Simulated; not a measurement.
# CuGa2Te4, r2SCAN: a self-consistent calculation at fixed positions

Program: an electronic-structure code (development build), plane waves with its own PAW datasets. The cell is a known structure type with other elements put in, then strained and with its atoms displaced. It was generated, and needn't be a real material.

## Input

Lengths are in Å, energies in eV and positions fractional. Keys for the starting density, mixing and convergence are left out.

```yaml
crystal:
  lattice:
    - [0.039648, 6.125352, 0.022929]
    - [6.096289, 0.039648, 0.278968]
    - [2.797608, 3.060279, -5.770346]
  atoms:
    - { symbol: Cu, position: [0.001737, 0.992816, 0.978381] }
    - { symbol: Ga, position: [0.726988, 0.269873, 0.508582] }
    - { symbol: Ga, position: [0.487833, 0.50857, 0.003431] }
    - { symbol: Te, position: [0.389027, 0.411366, 0.729311] }
    - { symbol: Te, position: [0.594837, 0.107204, 0.263773] }
    - { symbol: Te, position: [0.889496, 0.852881, 0.713246] }
    - { symbol: Te, position: [0.12317, 0.621746, 0.284483] }
kpoints:
  mp_grid: { grid: [4, 3, 3], shift: [0.5, 0.5, 0.0] }
magnetization:
  spin_polarized: false
scf:
  occupations: { method: fermi_dirac }
  lower_state_search: "off"
hamiltonian:
  pseudopotentials: { kind: paw }
  xc: r2scan
basis:
  ecutwfc: 500
```

## Result

- Free energy: -42192.2293 eV per cell, -6027.4613 eV per atom (its zero depends on the PAW datasets)
- Energy extrapolated to zero smearing: -42192.1536 eV per cell
- Valence electrons: 109
- k-points at the start of the run: 18
- Spin: not polarised

Electrons near each atom are the smooth valence density's integral over a sphere (radii in Å: Cu 1.40, Ga 1.40, Te 1.40). The spheres may overlap, only waves up to 11 Å⁻¹ are summed, and the values aren't ionic charges.

| Atom | Electrons |
|---|---|
| Cu 1 | 18.20 |
| Ga 2 | 12.07 |
| Ga 3 | 12.04 |
| Te 4 | 14.22 |
| Te 5 | 14.07 |
| Te 6 | 14.04 |
| Te 7 | 14.08 |

Long-wave Fourier components of the smooth valence density, as its integral over the cell times exp(-iG·r), in electrons:

| h k l | d, Å | Re | Im |
|---|---|---|---|
| 0 0 1 | 5.903 | 8.42 | 2.63 |
| 0 1 0 | 5.615 | 2.12 | -5.36 |
| 1 0 0 | 5.452 | 2.94 | 8.27 |
| 1 0 1 | 5.422 | 3.40 | -7.64 |
| 0 1 1 | 5.213 | 5.93 | 7.88 |
| 1 1 1 | 4.341 | 16.4 | 2.47 |
| 1 -1 0 | 4.287 | 16.3 | -4.23 |
| 1 1 0 | 3.620 | 34.8 | 43.3 |
| 1 -1 1 | 3.572 | 34.6 | 46.7 |
| 0 1 -1 | 3.450 | 9.06 | 9.77 |
| 1 1 2 | 3.386 | 35.5 | -35.6 |
| 1 -1 -1 | 3.374 | 32.9 | -38.3 |
| 1 0 -1 | 3.321 | 6.99 | -13.1 |
| 1 0 2 | 3.301 | 10.3 | 14.4 |

This state isn't known to be the ground state.
